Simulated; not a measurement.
# Pb3C, PBE: a self-consistent calculation at fixed positions

Program: an electronic-structure code (development build), plane waves with its own PAW datasets. The cell is a known structure type with other elements put in, then strained and with its atoms displaced. It was generated, and needn't be a real material.

## Input

Lengths are in Å, energies in eV and positions fractional. Keys for the starting density, mixing and convergence are left out.

```yaml
crystal:
  lattice:
    - [4.725409, 0.062041, -0.001414]
    - [0.062041, 4.504812, -0.030895]
    - [-0.001414, -0.030895, 4.6506]
  atoms:
    - { symbol: Pb, position: [0.002996, 0.51847, 0.539784] }
    - { symbol: Pb, position: [0.509278, 0.00406, 0.496029] }
    - { symbol: Pb, position: [0.488356, 0.46207, 0.014462] }
    - { symbol: C, position: [0.960562, 0.017273, 0.028219] }
kpoints:
  mp_grid: { grid: [4, 4, 4], shift: [0.0, 0.5, 0.0] }
magnetization:
  spin_polarized: false
scf:
  occupations: { method: fermi_dirac }
  lower_state_search: "off"
hamiltonian:
  pseudopotentials: { kind: paw }
  xc: pbe
basis:
  ecutwfc: 420
```

## Result

- Free energy: -35964.6885 eV per cell, -8991.1721 eV per atom (its zero depends on the PAW datasets)
- Energy extrapolated to zero smearing: -35964.6443 eV per cell
- Valence electrons: 46
- k-points at the start of the run: 32
- Spin: not polarised

Electrons near each atom are the smooth valence density's integral over a sphere (radii in Å: Pb 1.40, C 1.06). The spheres may overlap, only waves up to 11 Å⁻¹ are summed, and the values aren't ionic charges.

| Atom | Electrons |
|---|---|
| Pb 1 | 11.97 |
| Pb 2 | 12.00 |
| Pb 3 | 12.00 |
| C 4 | 3.07 |

Long-wave Fourier components of the smooth valence density, as its integral over the cell times exp(-iG·r), in electrons:

| h k l | d, Å | Re | Im |
|---|---|---|---|
| 1 0 0 | 4.724 | -7.31 | 0.44 |
| 0 0 1 | 4.650 | -6.95 | 0.80 |
| 0 1 0 | 4.503 | -6.75 | -1.83 |
| 1 0 -1 | 3.315 | -5.58 | -2.85 |
| 1 0 1 | 3.313 | -5.36 | 2.22 |
| 1 1 0 | 3.304 | -5.96 | 4.64 |
| 0 1 -1 | 3.257 | -5.22 | -0.94 |
| 1 -1 0 | 3.217 | -5.73 | -0.96 |
| 0 1 1 | 3.213 | -6.06 | -4.69 |
| 1 1 -1 | 2.707 | 21.2 | 3.25 |
| 1 1 1 | 2.681 | 21.0 | -1.48 |
| 1 -1 1 | 2.657 | 21.0 | -2.34 |
| 1 -1 -1 | 2.634 | 20.4 | 2.29 |
| 2 0 0 | 2.362 | 17.9 | 0.69 |

This state isn't known to be the ground state.
